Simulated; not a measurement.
# Si12Fe4, r2SCAN: a self-consistent calculation at fixed positions

Program: an electronic-structure code (development build), plane waves with its own PAW datasets. The cell is a known structure type with other elements put in, then strained and with its atoms displaced. It was generated, and needn't be a real material.

## Input

Lengths are in Å, energies in eV and positions fractional. Keys for the starting density, mixing and convergence are left out.

```yaml
crystal:
  lattice:
    - [6.18499, 0.080464, 0.039129]
    - [0.080464, 6.285615, -0.009848]
    - [0.040952, -0.010307, 6.300689]
  atoms:
    - { symbol: Si, position: [0.144047, 0.221255, 0.22029] }
    - { symbol: Si, position: [0.335739, 0.702147, 0.724086] }
    - { symbol: Si, position: [0.835673, 0.846852, 0.251095] }
    - { symbol: Si, position: [0.679565, 0.352781, 0.773387] }
    - { symbol: Si, position: [0.669604, 0.348536, 0.279851] }
    - { symbol: Si, position: [0.863256, 0.856657, 0.738324] }
    - { symbol: Si, position: [0.364815, 0.658924, 0.277027] }
    - { symbol: Si, position: [0.144584, 0.17616, 0.752407] }
    - { symbol: Si, position: [0.488568, 0.010585, 0.025109] }
    - { symbol: Si, position: [0.501615, 0.993128, 0.519157] }
    - { symbol: Si, position: [0.993517, 0.48, 0.527251] }
    - { symbol: Si, position: [0.99844, 0.555364, 0.016925] }
    - { symbol: Fe, position: [0.840031, 0.169774, 0.987618] }
    - { symbol: Fe, position: [0.289175, 0.348559, 0.496715] }
    - { symbol: Fe, position: [0.16728, 0.848981, 0.986107] }
    - { symbol: Fe, position: [0.642278, 0.6377, 0.491253] }
kpoints:
  mp_grid: { grid: [3, 3, 3], shift: [0.5, 0.5, 0.5] }
magnetization:
  spin_polarized: false
scf:
  occupations: { method: fermi_dirac, width: 0.0109 }
  lower_state_search: "off"
hamiltonian:
  pseudopotentials: { kind: paw }
  xc: r2scan
basis:
  ecutwfc: 500
```

## Result

- Free energy: -25603.8801 eV per cell, -1600.2425 eV per atom (its zero depends on the PAW datasets)
- Energy extrapolated to zero smearing: -25603.8769 eV per cell
- Valence electrons: 112
- k-points at the start of the run: 14
- Spin: not polarised

Electrons near each atom are the smooth valence density's integral over a sphere (radii in Å: Si 1.40, Fe 1.40). The spheres may overlap, only waves up to 11 Å⁻¹ are summed, and the values aren't ionic charges.

| Atom | Electrons |
|---|---|
| Si 1 | 3.46 |
| Si 2 | 3.49 |
| Si 3 | 3.22 |
| Si 4 | 3.49 |
| Si 5 | 3.34 |
| Si 6 | 3.23 |
| Si 7 | 3.40 |
| Si 8 | 3.51 |
| Si 9 | 3.29 |
| Si 10 | 3.32 |
| Si 11 | 3.87 |
| Si 12 | 3.50 |
| Fe 13 | 16.46 |
| Fe 14 | 16.66 |
| Fe 15 | 16.48 |
| Fe 16 | 16.55 |

Long-wave Fourier components of the smooth valence density, as its integral over the cell times exp(-iG·r), in electrons:

| h k l | d, Å | Re | Im |
|---|---|---|---|
| 0 0 1 | 6.300 | -0.83 | 1.45 |
| 0 1 0 | 6.284 | -2.82 | -1.42 |
| 1 0 0 | 6.183 | 3.34 | -2.60 |
| 1 1 0 | 4.465 | 12.0 | -6.03 |
| 0 1 -1 | 4.457 | 31.5 | -3.26 |
| 1 0 1 | 4.442 | 27.4 | 4.81 |
| 0 1 1 | 4.441 | 31.6 | 2.39 |
| 1 0 -1 | 4.385 | 25.6 | -0.54 |
| 1 -1 0 | 4.351 | 9.87 | 4.72 |
| 1 1 1 | 3.655 | 35.5 | 4.46 |
| 1 1 -1 | 3.631 | 34.9 | -1.71 |
| 1 -1 1 | 3.600 | -34.2 | -8.47 |
| 1 -1 -1 | 3.561 | -36.1 | -3.47 |
| 0 0 2 | 3.150 | 42.6 | 4.73 |

This state isn't known to be the ground state.
